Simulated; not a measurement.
# Li9Br9, PBE: a self-consistent calculation at fixed positions

Program: an electronic-structure code (development build), plane waves with its own PAW datasets. The cell is a slab in vacuum. It was generated, and needn't be a real material.

## Input

Lengths are in Å, energies in eV and positions fractional. Keys for the starting density, mixing and convergence are left out.

```yaml
crystal:
  lattice:
    - [3.848322, 0.0, 0.0]
    - [-1.935862, 3.339126, 0.0]
    - [0.0, 0.0, 40.399075]
  atoms:
    - { symbol: Li, position: [0.261388, 0.759485, 0.056107] }
    - { symbol: Li, position: [0.593495, 0.427434, 0.13421] }
    - { symbol: Li, position: [0.984745, 0.087864, 0.209289] }
    - { symbol: Li, position: [0.305188, 0.756406, 0.288799] }
    - { symbol: Li, position: [0.65756, 0.401736, 0.367274] }
    - { symbol: Li, position: [0.027175, 0.115112, 0.446308] }
    - { symbol: Li, position: [0.351666, 0.762983, 0.521559] }
    - { symbol: Li, position: [0.715441, 0.415819, 0.599227] }
    - { symbol: Li, position: [0.053145, 0.125932, 0.677715] }
    - { symbol: Br, position: [0.590186, 0.439475, 0.017586] }
    - { symbol: Br, position: [0.948106, 0.09046, 0.096527] }
    - { symbol: Br, position: [0.297938, 0.780269, 0.172241] }
    - { symbol: Br, position: [0.626786, 0.416356, 0.251028] }
    - { symbol: Br, position: [0.985616, 0.089589, 0.330086] }
    - { symbol: Br, position: [0.362313, 0.770242, 0.407873] }
    - { symbol: Br, position: [0.705659, 0.437127, 0.484192] }
    - { symbol: Br, position: [0.028495, 0.094419, 0.562663] }
    - { symbol: Br, position: [0.39095, 0.758356, 0.639372] }
kpoints:
  mp_grid: { grid: [5, 5, 1], shift: [0.5, 0.0, 0.0] }
magnetization:
  spin_polarized: false
scf:
  occupations: { method: fermi_dirac }
  lower_state_search: "off"
hamiltonian:
  pseudopotentials: { kind: paw }
  xc: pbe
basis:
  ecutwfc: 420
```

## Result

- Free energy: -26916.1734 eV per cell, -1495.3430 eV per atom (its zero depends on the PAW datasets)
- Energy extrapolated to zero smearing: -26916.1263 eV per cell
- Valence electrons: 90
- k-points at the start of the run: 13
- Spin: not polarised

Electrons near each atom are the smooth valence density's integral over a sphere (radii in Å: Li 1.40, Br 1.40). The spheres may overlap, only waves up to 11 Å⁻¹ are summed, and the values aren't ionic charges.

| Atom | Electrons |
|---|---|
| Li 1 | 2.56 |
| Li 2 | 2.62 |
| Li 3 | 2.57 |
| Li 4 | 2.55 |
| Li 5 | 2.58 |
| Li 6 | 2.60 |
| Li 7 | 2.57 |
| Li 8 | 2.60 |
| Li 9 | 2.41 |
| Br 10 | 5.95 |
| Br 11 | 6.15 |
| Br 12 | 6.16 |
| Br 13 | 6.14 |
| Br 14 | 6.15 |
| Br 15 | 6.15 |
| Br 16 | 6.16 |
| Br 17 | 6.15 |
| Br 18 | 6.13 |

Long-wave Fourier components of the smooth valence density, as its integral over the cell times exp(-iG·r), in electrons:

| h k l | d, Å | Re | Im |
|---|---|---|---|
| 0 0 1 | 40.399 | -17.8 | -27.9 |
| 0 0 2 | 20.200 | 8.60 | -17.7 |
| 0 0 3 | 13.466 | 3.61 | -0.73 |
| 0 0 4 | 10.100 | -4.12 | -4.27 |
| 0 0 5 | 8.080 | 2.86 | -7.22 |
| 0 0 6 | 6.733 | 4.04 | -0.09 |
| 0 0 7 | 5.771 | -0.78 | -1.80 |
| 0 0 8 | 5.050 | 1.80 | -4.43 |
| 0 0 9 | 4.489 | 3.92 | -1.61 |
| 0 0 10 | 4.040 | -0.49 | 0.23 |
| 0 0 11 | 3.673 | 1.88 | -3.74 |
| 0 0 12 | 3.367 | 8.28 | -0.21 |
| 1 -1 0 | 3.339 | 1.66 | 0.69 |
| 0 1 0 | 3.339 | 0.43 | -0.50 |

This state isn't known to be the ground state.
